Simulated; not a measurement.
# Ti4P4, a composed functional: a self-consistent calculation at fixed positions

Program: an electronic-structure code (development build), plane waves with its own PAW datasets. The cell is a slab in vacuum. It was generated, and needn't be a real material.

## Input

Lengths are in Å, energies in eV and positions fractional. Keys for the starting density, mixing and convergence are left out.

```yaml
crystal:
  lattice:
    - [3.466623, 0.0, 0.0]
    - [-1.755326, -2.948817, 0.0]
    - [0.0, 0.0, 23.419934]
  atoms:
    - { symbol: Ti, position: [0.622732, 0.357537, 0.156556] }
    - { symbol: Ti, position: [0.262491, 0.776234, 0.420121] }
    - { symbol: Ti, position: [0.647909, 0.390061, 0.283092] }
    - { symbol: Ti, position: [0.34667, 0.704812, 0.029768] }
    - { symbol: P, position: [0.968964, 0.95969, 0.098362] }
    - { symbol: P, position: [0.966599, 0.045564, 0.352403] }
    - { symbol: P, position: [0.266316, 0.722416, 0.231504] }
    - { symbol: P, position: [0.588203, 0.446654, 0.476554] }
kpoints:
  mp_grid: { grid: [6, 6, 1], shift: [0.0, 0.0, 0.0] }
magnetization:
  spin_polarized: false
scf:
  occupations: { method: fermi_dirac }
  lower_state_search: "off"
hamiltonian:
  pseudopotentials: { kind: paw }
  xc: { exchange: rpbe, correlation: vwn5 }
basis:
  ecutwfc: 420
```

## Result

- Free energy: -13211.2619 eV per cell, -1651.4077 eV per atom (its zero depends on the PAW datasets)
- Energy extrapolated to zero smearing: -13211.1495 eV per cell
- Valence electrons: 68
- k-points at the start of the run: 20
- Spin: not polarised

Electrons near each atom are the smooth valence density's integral over a sphere (radii in Å: Ti 1.40, P 1.39). The spheres may overlap, only waves up to 11 Å⁻¹ are summed, and the values aren't ionic charges.

| Atom | Electrons |
|---|---|
| Ti 1 | 11.16 |
| Ti 2 | 11.23 |
| Ti 3 | 11.37 |
| Ti 4 | 10.68 |
| P 5 | 5.03 |
| P 6 | 4.83 |
| P 7 | 5.08 |
| P 8 | 4.59 |

Long-wave Fourier components of the smooth valence density, as its integral over the cell times exp(-iG·r), in electrons:

| h k l | d, Å | Re | Im |
|---|---|---|---|
| 0 0 1 | 23.420 | 2.12 | -41.8 |
| 0 0 2 | 11.710 | 2.07 | -0.16 |
| 0 0 3 | 7.807 | 1.60 | -13.4 |
| 0 0 4 | 5.855 | 3.27 | 1.38 |
| 0 0 5 | 4.684 | 3.26 | -10.8 |
| 0 0 6 | 3.903 | -0.35 | 4.76 |
| 0 0 7 | 3.346 | 18.0 | -7.17 |
| 1 -1 0 | 2.998 | -9.99 | -9.94 |
| 1 0 0 | 2.979 | -12.3 | -2.30 |
| 1 -1 1 | 2.974 | -10.7 | 8.80 |
| 1 -1 -1 | 2.974 | 12.4 | -0.21 |
| 1 0 1 | 2.955 | 0.55 | 8.76 |
| 1 0 -1 | 2.955 | -7.80 | -6.41 |
| 0 1 0 | 2.949 | -9.41 | 4.83 |

This state isn't known to be the ground state.
